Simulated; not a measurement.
# Br, a composed functional: a self-consistent calculation at fixed positions

Program: an electronic-structure code (development build), plane waves with its own PAW datasets. The system is an isolated atom, molecule or cluster in a periodic box.

## Input

Lengths are in Å, energies in eV and positions fractional. Keys for the starting density, mixing and convergence are left out.

```yaml
crystal:
  lattice:
    - [8.697596, 0.0, 0.0]
    - [0.0, 9.866893, 0.0]
    - [0.0, 0.0, 8.376191]
  atoms:
    - { symbol: Br, position: [0.710943, 0.307675, 0.140813] }
kpoints:
  mp_grid: { grid: [1, 1, 1], shift: [0.0, 0.0, 0.0] }
magnetization:
  spin_polarized: false
scf:
  occupations: { method: fermi_dirac }
  lower_state_search: "off"
hamiltonian:
  pseudopotentials: { kind: paw }
  xc: { exchange: r2scan, correlation: pbe }
basis:
  ecutwfc: 500
```

## Result

- Free energy: -2790.7545 eV per cell, -2790.7545 eV per atom (its zero depends on the PAW datasets)
- Energy extrapolated to zero smearing: -2790.6193 eV per cell
- Valence electrons: 7
- k-points at the start of the run: 1
- Spin: not polarised

Electrons near each atom are the smooth valence density's integral over a sphere (radii in Å: Br 1.40). The spheres may overlap, only waves up to 11 Å⁻¹ are summed, and the values aren't ionic charges.

| Atom | Electrons |
|---|---|
| Br 1 | 5.75 |

Long-wave Fourier components of the smooth valence density, as its integral over the cell times exp(-iG·r), in electrons:

| h k l | d, Å | Re | Im |
|---|---|---|---|
| 0 1 0 | 9.867 | -2.28 | -6.01 |
| 1 0 0 | 8.698 | -1.52 | 6.08 |
| 0 0 1 | 8.376 | 3.93 | -4.81 |
| 1 1 0 | 6.525 | 5.71 | -0.67 |
| 1 -1 0 | 6.525 | -4.72 | -3.29 |
| 0 1 1 | 6.386 | -5.41 | -1.81 |
| 0 1 -1 | 6.386 | 2.85 | -4.94 |
| 1 0 1 | 6.033 | 3.32 | 4.47 |
| 1 0 -1 | 6.033 | -5.03 | 2.37 |
| 1 1 1 | 5.147 | 2.76 | -4.31 |
| 1 1 -1 | 5.147 | 3.68 | 3.55 |
| 1 -1 1 | 5.147 | -4.92 | 1.40 |
| 1 -1 -1 | 5.147 | -0.40 | -5.10 |
| 0 2 0 | 4.933 | -3.72 | 3.30 |

This state isn't known to be the ground state.
